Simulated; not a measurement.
# Au4Yb4Sb4, PBE +U: a self-consistent calculation at fixed positions

Program: an electronic-structure code (development build), plane waves with its own PAW datasets. The cell matches entry 1510288 of the Crystallography Open Database, at 1.041 times its volume per atom.

## Input

Lengths are in Å, energies in eV and positions fractional. Keys for the starting density, mixing and convergence are left out.

```yaml
crystal:
  lattice:
    - [2.34983295, 4.07003391, 0.0]
    - [-2.34983295, 4.07003391, 7.83267517]
    - [4.69966591, 0.0, 7.83267517]
  atoms:
    - { symbol: Au, position: [0.4769, 0.1898, 0.8564] }
    - { symbol: Au, position: [0.9769, 0.6898, 0.3564] }
    - { symbol: Au, position: [0.22685, 0.10645, 0.43975] }
    - { symbol: Au, position: [0.72685, 0.60645, 0.93975] }
    - { symbol: Yb, position: [0.375, 0.625, 0.625] }
    - { symbol: Yb, position: [0.875, 0.125, 0.125] }
    - { symbol: Yb, position: [0.125, 0.875, 0.875] }
    - { symbol: Yb, position: [0.625, 0.375, 0.375] }
    - { symbol: Sb, position: [0.26335, 0.40335, 0.06995] }
    - { symbol: Sb, position: [0.76335, 0.90335, 0.56995] }
    - { symbol: Sb, position: [0.0133, 0.32, 0.6533] }
    - { symbol: Sb, position: [0.5133, 0.82, 0.1533] }
kpoints:
  mp_grid: { grid: [4, 3, 3], shift: [0.0, 0.0, 0.0] }
magnetization:
  spin_polarized: true
scf:
  occupations: { method: fermi_dirac }
hamiltonian:
  pseudopotentials: { kind: paw }
  xc: pbe
  hubbard:
    projectors: all-electron-ortho-atomic
    sites: [{ species: Yb, l: f, u_eff: 2.96 }]
basis:
  ecutwfc: 420
```

## Result

- Free energy: -133723.7905 eV per cell, -11143.6492 eV per atom (its zero depends on the PAW datasets)
- Energy extrapolated to zero smearing: -133723.7519 eV per cell
- Valence electrons: 232
- k-points at the start of the run: 19
- Spin: collinear, with every site's spin moment under 0.01 μB

Electrons near each atom are the smooth valence density's integral over a sphere (radii in Å: Au 1.40, Yb 1.40, Sb 1.40). The spheres may overlap, only waves up to 11 Å⁻¹ are summed, and the values aren't ionic charges.

| Atom | Electrons |
|---|---|
| Au 1 | 17.90 |
| Au 2 | 17.90 |
| Au 3 | 17.90 |
| Au 4 | 17.90 |
| Yb 5 | 22.06 |
| Yb 6 | 22.06 |
| Yb 7 | 22.06 |
| Yb 8 | 22.06 |
| Sb 9 | 13.20 |
| Sb 10 | 13.20 |
| Sb 11 | 13.20 |
| Sb 12 | 13.20 |

Long-wave Fourier components of the smooth valence density, as its integral over the cell times exp(-iG·r), in electrons:

| h k l | d, Å | Re | Im |
|---|---|---|---|
| 1 1 0 | 4.070 | 25.4 | 0.00 |
| 0 1 -1 | 4.070 | 25.3 | 0.02 |
| 1 0 1 | 4.070 | 25.3 | -0.02 |
| 0 2 2 | 3.916 | 12.5 | -17.0 |
| 1 2 1 | 3.612 | 19.3 | 9.94 |
| 1 0 -1 | 3.612 | -19.3 | 9.94 |
| 0 0 2 | 3.612 | 19.3 | 9.94 |
| 1 1 2 | 3.612 | -19.3 | -9.95 |
| 0 2 0 | 3.612 | -19.3 | -9.93 |
| 1 -1 0 | 3.612 | 19.3 | -9.94 |
| 1 3 2 | 2.822 | -97.9 | 6.49 |
| 1 -1 -2 | 2.822 | -97.9 | -6.49 |
| 0 1 3 | 2.822 | -97.9 | 6.48 |
| 1 2 3 | 2.822 | -97.9 | 6.48 |

This state isn't known to be the ground state.
